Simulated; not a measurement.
# Pd4Bi2Y4, r2SCAN: a self-consistent calculation at fixed positions

Program: an electronic-structure code (development build), plane waves with its own PAW datasets. The cell is a known structure type with other elements put in, at an estimated volume. It was generated, and needn't be a real material.

## Input

Lengths are in Å, energies in eV and positions fractional. Keys for the starting density, mixing and convergence are left out.

```yaml
crystal:
  lattice:
    - [0.0, 6.084771, 0.0]
    - [5.284568, -3.042386, 0.0]
    - [1.773625, 0.0, -7.973974]
  atoms:
    - { symbol: Pd, position: [0.25821, 0.2537, 0.99652] }
    - { symbol: Pd, position: [0.00451, 0.7463, 0.50348] }
    - { symbol: Pd, position: [0.74179, 0.7463, 0.00348] }
    - { symbol: Pd, position: [0.99549, 0.2537, 0.49652] }
    - { symbol: Bi, position: [0.11899, 0.0, 0.75] }
    - { symbol: Bi, position: [0.88101, 0.0, 0.25] }
    - { symbol: "Y", position: [0.48, 0.6998, 0.64933] }
    - { symbol: "Y", position: [0.7802, 0.3002, 0.85067] }
    - { symbol: "Y", position: [0.52, 0.3002, 0.35067] }
    - { symbol: "Y", position: [0.2198, 0.6998, 0.14933] }
kpoints:
  mp_grid: { grid: [4, 4, 3], shift: [0.0, 0.0, 0.5] }
magnetization:
  spin_polarized: false
scf:
  occupations: { method: gaussian, width: 0.1535 }
  lower_state_search: "off"
hamiltonian:
  pseudopotentials: { kind: paw }
  xc: r2scan
basis:
  ecutwfc: 500
```

## Result

- Free energy: -68210.3466 eV per cell, -6821.0347 eV per atom (its zero depends on the PAW datasets)
- Energy extrapolated to zero smearing: -68210.2977 eV per cell
- Valence electrons: 146
- k-points at the start of the run: 17
- Spin: not polarised

Electrons near each atom are the smooth valence density's integral over a sphere (radii in Å: Pd 1.40, Bi 1.40, Y 1.40). The spheres may overlap, only waves up to 11 Å⁻¹ are summed, and the values aren't ionic charges.

| Atom | Electrons |
|---|---|
| Pd 1 | 17.35 |
| Pd 2 | 17.35 |
| Pd 3 | 17.35 |
| Pd 4 | 17.35 |
| Bi 5 | 13.03 |
| Bi 6 | 13.03 |
| Y 7 | 8.65 |
| Y 8 | 8.65 |
| Y 9 | 8.65 |
| Y 10 | 8.65 |

Long-wave Fourier components of the smooth valence density, as its integral over the cell times exp(-iG·r), in electrons:

| h k l | d, Å | Re | Im |
|---|---|---|---|
| 1 0 0 | 5.241 | 33.7 | 0.00 |
| 1 -1 0 | 5.241 | 33.7 | 0.00 |
| 0 1 0 | 5.159 | 12.0 | 0.00 |
| 1 0 1 | 4.620 | -15.5 | 0.00 |
| 1 -1 -1 | 4.620 | 15.5 | 0.00 |
| 1 -1 1 | 4.174 | 25.6 | 0.00 |
| 1 0 -1 | 4.174 | -25.6 | 0.00 |
| 0 0 2 | 3.987 | 27.6 | 0.00 |
| 0 1 2 | 3.549 | 6.74 | 0.00 |
| 1 -1 -2 | 3.357 | 2.69 | 0.00 |
| 1 0 2 | 3.357 | 2.69 | 0.00 |
| 2 -1 0 | 3.042 | -3.99 | 0.00 |
| 1 0 -2 | 3.017 | 22.9 | 0.00 |
| 1 -1 2 | 3.017 | 22.9 | 0.00 |

This state isn't known to be the ground state.
